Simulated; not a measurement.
# Cr2Fe2, LDA: a self-consistent calculation at fixed positions

Program: an electronic-structure code (development build), plane waves with its own PAW datasets. The cell is a known structure type with other elements put in, at an estimated volume. It was generated, and needn't be a real material.

## Input

Lengths are in Å, energies in eV and positions fractional. Keys for the starting density, mixing and convergence are left out.

```yaml
crystal:
  lattice:
    - [3.64724545, 0.0, 0.0]
    - [0.0, 3.64724545, 0.0]
    - [0.0, 0.0, 3.64724545]
  atoms:
    - { symbol: Cr, position: [0.0, 0.0, 0.0], spin: 2.03, spin_axis: [0.8786, 0.30297, 0.36916] }
    - { symbol: Cr, position: [0.0, 0.5, 0.5], spin: 2.03, spin_axis: [0.82697, -0.06775, -0.55815] }
    - { symbol: Fe, position: [0.5, 0.0, 0.5], spin: 2.7, spin_axis: [-0.05163, -0.37072, -0.92731] }
    - { symbol: Fe, position: [0.5, 0.5, 0.0], spin: 2.7, spin_axis: [-0.8786, -0.30297, -0.36916] }
kpoints:
  mp_grid: { grid: [5, 5, 5], shift: [0.0, 0.0, 0.0] }
magnetization:
  noncollinear: true
  spin_orbit: false
scf:
  occupations: { method: fermi_dirac, width: 0.1348 }
hamiltonian:
  pseudopotentials: { kind: paw }
  xc: lda
basis:
  ecutwfc: 420
```

## Result

The moments were held by a constraint that the input above leaves out: spin_locking {"lock_directions": true}.

- Free energy: -15485.1194 eV per cell, -3871.2798 eV per atom (its zero depends on the PAW datasets)
- Energy extrapolated to zero smearing: -15484.9362 eV per cell
- Valence electrons: 60
- k-points at the start of the run: 27
- Spin: spinor wavefunctions
- Total spin moment of the cell: about (-0.6, -0.6, -1.2) μB

Electrons near each atom are the smooth valence density's integral over a sphere (radii in Å: Cr 1.40, Fe 1.40). The spheres may overlap, only waves up to 11 Å⁻¹ are summed, and the values aren't ionic charges. The spin moments are the program's own, under a smooth weight round each atom that overlaps its neighbours', so an atom can show some of a neighbour's spin and they needn't add up to the total.

| Atom | Electrons | Spin moment (x, y, z), μB |
|---|---|---|
| Cr 1 | 13.71 | 0.40, 0.14, 0.17 |
| Cr 2 | 13.71 | 0.00, 0.00, -0.01 |
| Fe 3 | 16.00 | -0.05, -0.35, -0.88 |
| Fe 4 | 15.99 | -0.95, -0.33, -0.41 |

Long-wave Fourier components of the smooth valence density, as the integral over the cell of the density times exp(-iG·r), in electrons:

| h k l | d, Å | Re | Im |
|---|---|---|---|
| 1 0 0 | 3.647 | -4.20 | 0.00 |
| 0 1 1 | 2.579 | -4.03 | 0.00 |
| 0 1 -1 | 2.579 | -4.03 | 0.00 |
| 1 1 1 | 2.106 | 31.3 | 0.00 |
| 1 1 -1 | 2.106 | 31.3 | 0.00 |
| 1 -1 1 | 2.106 | 31.3 | 0.00 |
| 1 -1 -1 | 2.106 | 31.3 | 0.00 |
| 0 0 2 | 1.824 | 26.8 | 0.00 |
| 0 2 0 | 1.824 | 26.8 | 0.00 |
| 2 0 0 | 1.824 | 26.8 | 0.00 |
| 1 0 2 | 1.631 | -3.14 | 0.00 |
| 1 0 -2 | 1.631 | -3.14 | 0.00 |
| 1 2 0 | 1.631 | -3.14 | 0.00 |
| 1 -2 0 | 1.631 | -3.14 | 0.00 |
